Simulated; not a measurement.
# TeNi3O6, PBE with spin-orbit coupling: a self-consistent calculation at fixed positions

Program: an electronic-structure code (development build), plane waves with its own PAW datasets. The cell is strained, with displaced atoms. It was generated, and needn't be a real material.

## Input

Lengths are in Å, energies in eV and positions fractional. Keys for the starting density, mixing and convergence are left out.

```yaml
crystal:
  lattice:
    - [2.40601, 4.277312, 0.082143]
    - [-2.455363, 4.305806, 0.033387]
    - [-2.395116, 1.504679, 4.505201]
  atoms:
    - { symbol: Te, position: [0.710561, 0.591164, 0.124092] }
    - { symbol: Ni, position: [0.503889, 0.957839, 0.546167] }
    - { symbol: Ni, position: [0.222703, 0.548775, 0.641196] }
    - { symbol: Ni, position: [0.992992, 0.995172, 0.021465] }
    - { symbol: O, position: [0.914206, 0.495943, 0.845578] }
    - { symbol: O, position: [0.646864, 0.019453, 0.859607] }
    - { symbol: O, position: [0.350748, 0.766022, 0.855774] }
    - { symbol: O, position: [0.432909, 0.792892, 0.325857] }
    - { symbol: O, position: [0.805972, 0.115867, 0.334276] }
    - { symbol: O, position: [0.104474, 0.487316, 0.341897] }
kpoints:
  mp_grid: { grid: [5, 5, 4], shift: [0.5, 0.5, 0.0] }
magnetization:
  noncollinear: true
  spin_orbit: true
scf:
  occupations: { method: fermi_dirac }
hamiltonian:
  pseudopotentials: { kind: paw_fr }
  xc: pbe
basis:
  ecutwfc: 420
```

## Result

- Free energy: -27895.9650 eV per cell, -2789.5965 eV per atom (its zero depends on the PAW datasets)
- Energy extrapolated to zero smearing: -27895.7944 eV per cell
- Valence electrons: 106
- k-points at the start of the run: 51
- Spin: spinor wavefunctions, with every site's spin moment under 0.01 μB

Electrons near each atom are the smooth valence density's integral over a sphere (radii in Å: Te 1.40, Ni 1.38, O 0.95). The spheres may overlap, only waves up to 11 Å⁻¹ are summed, and the values aren't ionic charges.

| Atom | Electrons |
|---|---|
| Te 1 | 16.27 |
| Ni 2 | 18.63 |
| Ni 3 | 17.94 |
| Ni 4 | 18.27 |
| O 5 | 5.87 |
| O 6 | 5.96 |
| O 7 | 5.90 |
| O 8 | 5.83 |
| O 9 | 5.79 |
| O 10 | 5.75 |

Long-wave Fourier components of the smooth valence density, as its integral over the cell times exp(-iG·r), in electrons:

| h k l | d, Å | Re | Im |
|---|---|---|---|
| 0 0 1 | 4.508 | 0.81 | 4.98 |
| 1 1 0 | 4.058 | -3.24 | 0.25 |
| 1 0 0 | 4.053 | -0.76 | -0.78 |
| 0 1 1 | 4.051 | 1.63 | -2.05 |
| 1 1 1 | 3.668 | 6.72 | -18.7 |
| 0 1 0 | 3.606 | 6.47 | 19.5 |
| 1 0 -1 | 3.525 | 6.78 | 22.3 |
| 1 0 1 | 2.676 | 33.6 | 11.6 |
| 0 1 2 | 2.641 | 31.1 | 9.83 |
| 1 1 -1 | 2.622 | 32.7 | -5.66 |
| 1 2 1 | 2.478 | 31.5 | 5.31 |
| 2 1 0 | 2.452 | 33.0 | 6.80 |
| 1 -1 -1 | 2.430 | 35.6 | -1.48 |
| 1 1 2 | 2.317 | 5.57 | -0.48 |

This state isn't known to be the ground state.
